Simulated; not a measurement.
# Cd2Se4O10, a composed functional: a self-consistent calculation at fixed positions

Program: an electronic-structure code (development build), plane waves with its own PAW datasets. The cell is strained, with displaced atoms. It was generated, and needn't be a real material.

## Input

Lengths are in Å, energies in eV and positions fractional. Keys for the starting density, mixing and convergence are left out.

```yaml
crystal:
  lattice:
    - [4.169894, 5.907083, -0.003822]
    - [4.149121, -5.892357, -0.012136]
    - [3.072429, 0.001567, -5.421588]
  atoms:
    - { symbol: Cd, position: [0.586612, 0.412344, 0.751276] }
    - { symbol: Cd, position: [0.415248, 0.590695, 0.248772] }
    - { symbol: Se, position: [0.281317, 0.002288, 0.379362] }
    - { symbol: Se, position: [0.993369, 0.714355, 0.114921] }
    - { symbol: Se, position: [0.705002, 0.994913, 0.624246] }
    - { symbol: Se, position: [0.004203, 0.290676, 0.879883] }
    - { symbol: O, position: [0.480367, 0.92295, 0.274652] }
    - { symbol: O, position: [0.081099, 0.523374, 0.238128] }
    - { symbol: O, position: [0.521156, 0.077534, 0.723532] }
    - { symbol: O, position: [0.9125, 0.47707, 0.782552] }
    - { symbol: O, position: [0.403769, 0.273194, 0.18306] }
    - { symbol: O, position: [0.731772, 0.599897, 0.320381] }
    - { symbol: O, position: [0.593632, 0.716794, 0.82176] }
    - { symbol: O, position: [0.274178, 0.40328, 0.675579] }
    - { symbol: O, position: [0.082246, 0.914337, 0.2534] }
    - { symbol: O, position: [0.918777, 0.0895, 0.750524] }
kpoints:
  mp_grid: { grid: [3, 3, 4], shift: [0.0, 0.0, 0.0] }
magnetization:
  spin_polarized: false
scf:
  occupations: { method: gaussian, width: 0.2746 }
  lower_state_search: "off"
hamiltonian:
  pseudopotentials: { kind: paw }
  xc: { exchange: { rpbe: 0.76, pbe: 0.24 }, correlation: pbesol }
basis:
  ecutwfc: 420
```

## Result

- Free energy: -44150.0748 eV per cell, -2759.3797 eV per atom (its zero depends on the PAW datasets)
- Energy extrapolated to zero smearing: -44150.0748 eV per cell
- Valence electrons: 164
- k-points at the start of the run: 19
- Spin: not polarised

Electrons near each atom are the smooth valence density's integral over a sphere (radii in Å: Cd 1.40, Se 1.40, O 0.95). The spheres may overlap, only waves up to 11 Å⁻¹ are summed, and the values aren't ionic charges.

| Atom | Electrons |
|---|---|
| Cd 1 | 18.51 |
| Cd 2 | 18.52 |
| Se 3 | 16.12 |
| Se 4 | 16.00 |
| Se 5 | 16.07 |
| Se 6 | 16.08 |
| O 7 | 5.66 |
| O 8 | 5.63 |
| O 9 | 5.73 |
| O 10 | 5.68 |
| O 11 | 5.71 |
| O 12 | 5.73 |
| O 13 | 5.67 |
| O 14 | 5.70 |
| O 15 | 5.69 |
| O 16 | 5.66 |

Long-wave Fourier components of the smooth valence density, as its integral over the cell times exp(-iG·r), in electrons:

| h k l | d, Å | Re | Im |
|---|---|---|---|
| 1 0 0 | 6.175 | -11.5 | 0.25 |
| 0 1 0 | 6.154 | -11.5 | 0.55 |
| 1 -1 0 | 5.900 | 4.31 | -0.63 |
| 0 0 1 | 5.416 | 0.31 | 0.26 |
| 1 0 1 | 5.338 | -19.2 | 0.48 |
| 0 1 1 | 5.331 | 19.3 | -0.42 |
| 1 1 1 | 4.080 | 0.38 | -0.37 |
| 1 -1 -1 | 3.993 | 20.2 | 0.48 |
| 1 -1 1 | 3.987 | -19.5 | -0.88 |
| 1 1 0 | 3.615 | 2.90 | -0.99 |
| 2 -1 0 | 3.460 | -22.4 | -2.09 |
| 1 -2 0 | 3.450 | -23.7 | -0.98 |
| 1 0 -1 | 3.419 | 57.0 | 1.61 |
| 0 1 -1 | 3.414 | -57.6 | 0.67 |

This state isn't known to be the ground state.
